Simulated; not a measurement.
# Sm2SO6, a composed functional: a self-consistent calculation at fixed positions

Program: an electronic-structure code (development build), plane waves with its own PAW datasets. The cell is a known structure type with other elements put in, at an estimated volume. It was generated, and needn't be a real material.

## Input

Lengths are in Å, energies in eV and positions fractional. Keys for the starting density, mixing and convergence are left out.

```yaml
crystal:
  lattice:
    - [0.0, 4.244618, 0.0]
    - [4.140696, 0.0, 0.0]
    - [2.070348, 2.122309, -6.708159]
  atoms:
    - { symbol: Sm, position: [0.66854, 0.16854, 0.66292] }
    - { symbol: Sm, position: [0.33146, 0.83146, 0.33708] }
    - { symbol: S, position: [0.0, 0.5, 0.0] }
    - { symbol: O, position: [0.269, 0.3791, 0.8868] }
    - { symbol: O, position: [0.8442, 0.7341, 0.8868] }
    - { symbol: O, position: [0.731, 0.2659, 0.1132] }
    - { symbol: O, position: [0.1558, 0.6209, 0.1132] }
    - { symbol: O, position: [0.2421, 0.2421, 0.5158] }
    - { symbol: O, position: [0.7579, 0.7579, 0.4842] }
kpoints:
  mp_grid: { grid: [5, 5, 3], shift: [0.5, 0.5, 0.5] }
magnetization:
  spin_polarized: false
scf:
  occupations: { method: methfessel_paxton, width: 0.0495 }
  lower_state_search: "off"
hamiltonian:
  pseudopotentials: { kind: paw }
  xc:
    exchange: { pbe: { weight: 1.0, kappa: 1.267, mu: 0.2038 } }
    correlation: lda
basis:
  ecutwfc: 420
```

## Result

- Free energy: -20974.8186 eV per cell, -2330.5354 eV per atom (its zero depends on the PAW datasets)
- Energy extrapolated to zero smearing: -20974.8184 eV per cell
- Valence electrons: 74
- k-points at the start of the run: 38
- Spin: not polarised

Electrons near each atom are the smooth valence density's integral over a sphere (radii in Å: Sm 1.40, S 1.32, O 0.95). The spheres may overlap, only waves up to 11 Å⁻¹ are summed, and the values aren't ionic charges.

| Atom | Electrons |
|---|---|
| Sm 1 | 13.68 |
| Sm 2 | 13.68 |
| S 3 | 12.19 |
| O 4 | 6.17 |
| O 5 | 6.17 |
| O 6 | 6.17 |
| O 7 | 6.17 |
| O 8 | 5.70 |
| O 9 | 5.70 |

Long-wave Fourier components of the smooth valence density, as its integral over the cell times exp(-iG·r), in electrons:

| h k l | d, Å | Re | Im |
|---|---|---|---|
| 0 0 1 | 6.708 | -3.62 | 0.00 |
| 1 0 0 | 4.047 | -2.20 | 0.00 |
| 1 0 1 | 4.047 | -2.20 | 0.00 |
| 0 1 0 | 3.957 | -0.77 | 0.00 |
| 0 1 1 | 3.957 | -0.77 | 0.00 |
| 0 0 2 | 3.354 | 6.47 | 0.00 |
| 1 0 2 | 3.079 | 20.8 | 0.00 |
| 1 0 -1 | 3.079 | 20.8 | 0.00 |
| 0 1 2 | 3.038 | -25.2 | 0.00 |
| 0 1 -1 | 3.038 | -25.2 | 0.00 |
| 1 1 1 | 2.964 | -12.0 | 0.00 |
| 1 -1 0 | 2.964 | -12.0 | 0.00 |
| 1 1 0 | 2.711 | -3.52 | 9.85 |
| 1 1 2 | 2.711 | -3.52 | -9.85 |

This state isn't known to be the ground state.
